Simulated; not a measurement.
# Mn2As2Mg2, PBE: a self-consistent calculation at fixed positions

Program: an electronic-structure code (development build), plane waves with its own PAW datasets. The cell is a known structure type with other elements put in, then strained and with its atoms displaced. It was generated, and needn't be a real material.

## Input

Lengths are in Å, energies in eV and positions fractional. Keys for the starting density, mixing and convergence are left out.

```yaml
crystal:
  lattice:
    - [4.207922, 0.073056, -0.033159]
    - [0.073056, 4.123145, -0.011464]
    - [-0.054726, -0.018919, 6.833819]
  atoms:
    - { symbol: Mn, position: [0.710946, 0.235852, 0.510961] }
    - { symbol: Mn, position: [0.284963, 0.784818, 0.45751] }
    - { symbol: As, position: [0.272122, 0.248942, 0.729235] }
    - { symbol: As, position: [0.691864, 0.720922, 0.214545] }
    - { symbol: Mg, position: [0.212988, 0.326672, 0.159681] }
    - { symbol: Mg, position: [0.739152, 0.744833, 0.840295] }
kpoints:
  mp_grid: { grid: [4, 5, 3], shift: [0.5, 0.0, 0.0] }
magnetization:
  spin_polarized: false
scf:
  occupations: { method: fermi_dirac }
  lower_state_search: "off"
hamiltonian:
  pseudopotentials: { kind: paw }
  xc: pbe
basis:
  ecutwfc: 420
```

## Result

- Free energy: -21356.5032 eV per cell, -3559.4172 eV per atom (its zero depends on the PAW datasets)
- Energy extrapolated to zero smearing: -21356.3378 eV per cell
- Valence electrons: 80
- k-points at the start of the run: 30
- Spin: not polarised

Electrons near each atom are the smooth valence density's integral over a sphere (radii in Å: Mn 1.40, As 1.40, Mg 1.40). The spheres may overlap, only waves up to 11 Å⁻¹ are summed, and the values aren't ionic charges.

| Atom | Electrons |
|---|---|
| Mn 1 | 14.28 |
| Mn 2 | 14.30 |
| As 3 | 14.07 |
| As 4 | 14.13 |
| Mg 5 | 8.89 |
| Mg 6 | 8.84 |

Long-wave Fourier components of the smooth valence density, as its integral over the cell times exp(-iG·r), in electrons:

| h k l | d, Å | Re | Im |
|---|---|---|---|
| 0 0 1 | 6.833 | -16.2 | -2.49 |
| 1 0 0 | 4.206 | -10.4 | -0.55 |
| 0 1 0 | 4.121 | -2.34 | 0.47 |
| 1 0 -1 | 3.607 | 0.47 | 2.66 |
| 1 0 1 | 3.557 | 9.89 | 4.44 |
| 0 1 -1 | 3.537 | -19.3 | 0.69 |
| 0 1 1 | 3.521 | 7.44 | 9.12 |
| 0 0 2 | 3.417 | -6.00 | -3.39 |
| 1 1 0 | 2.996 | -13.2 | -3.89 |
| 1 -1 0 | 2.893 | 11.4 | 3.59 |
| 1 1 -1 | 2.759 | -20.2 | 3.36 |
| 1 1 1 | 2.729 | -30.7 | -3.18 |
| 1 0 -2 | 2.672 | 3.91 | 3.01 |
| 1 -1 -1 | 2.671 | 19.3 | 1.06 |

This state isn't known to be the ground state.
